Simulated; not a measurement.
# Rh3Zr, PBE: a self-consistent calculation at fixed positions

Program: an electronic-structure code (development build), plane waves with its own PAW datasets. The cell is a known structure type with other elements put in, then strained and with its atoms displaced. It was generated, and needn't be a real material.

## Input

Lengths are in Å, energies in eV and positions fractional. Keys for the starting density, mixing and convergence are left out.

```yaml
crystal:
  lattice:
    - [3.702319, 0.026796, 0.109497]
    - [0.026796, 3.642714, 0.099281]
    - [0.109497, 0.099281, 3.708866]
  atoms:
    - { symbol: Rh, position: [0.02456, 0.491777, 0.570954] }
    - { symbol: Rh, position: [0.512205, 0.87962, 0.557431] }
    - { symbol: Rh, position: [0.46915, 0.446831, 0.038157] }
    - { symbol: Zr, position: [0.972142, 0.966945, 0.998668] }
kpoints:
  mp_grid: { grid: [5, 5, 5], shift: [0.5, 0.0, 0.0] }
magnetization:
  spin_polarized: false
scf:
  occupations: { method: fermi_dirac }
  lower_state_search: "off"
hamiltonian:
  pseudopotentials: { kind: paw }
  xc: pbe
basis:
  ecutwfc: 420
```

## Result

- Free energy: -23390.5708 eV per cell, -5847.6427 eV per atom (its zero depends on the PAW datasets)
- Energy extrapolated to zero smearing: -23390.5223 eV per cell
- Valence electrons: 63
- k-points at the start of the run: 63
- Spin: not polarised

Electrons near each atom are the smooth valence density's integral over a sphere (radii in Å: Rh 1.40, Zr 1.40). The spheres may overlap, only waves up to 11 Å⁻¹ are summed, and the values aren't ionic charges.

| Atom | Electrons |
|---|---|
| Rh 1 | 17.29 |
| Rh 2 | 17.28 |
| Rh 3 | 17.14 |
| Zr 4 | 11.10 |

Long-wave Fourier components of the smooth valence density, as its integral over the cell times exp(-iG·r), in electrons:

| h k l | d, Å | Re | Im |
|---|---|---|---|
| 0 0 1 | 3.700 | -3.31 | 6.90 |
| 1 0 0 | 3.697 | -4.99 | -2.05 |
| 0 1 0 | 3.639 | -7.80 | 5.28 |
| 1 0 1 | 2.695 | -3.79 | 2.80 |
| 0 1 1 | 2.666 | -4.55 | -7.19 |
| 1 1 0 | 2.609 | -3.93 | 1.67 |
| 1 -1 0 | 2.578 | -1.23 | 7.31 |
| 1 0 -1 | 2.542 | -3.54 | -3.14 |
| 0 1 -1 | 2.528 | 1.04 | -7.85 |
| 1 1 1 | 2.217 | 24.9 | 2.04 |
| 1 -1 1 | 2.118 | 18.7 | -13.9 |
| 1 -1 -1 | 2.112 | 24.1 | -0.98 |
| 1 1 -1 | 2.057 | 18.1 | 14.4 |
| 0 0 2 | 1.850 | 15.9 | -11.1 |

This state isn't known to be the ground state.
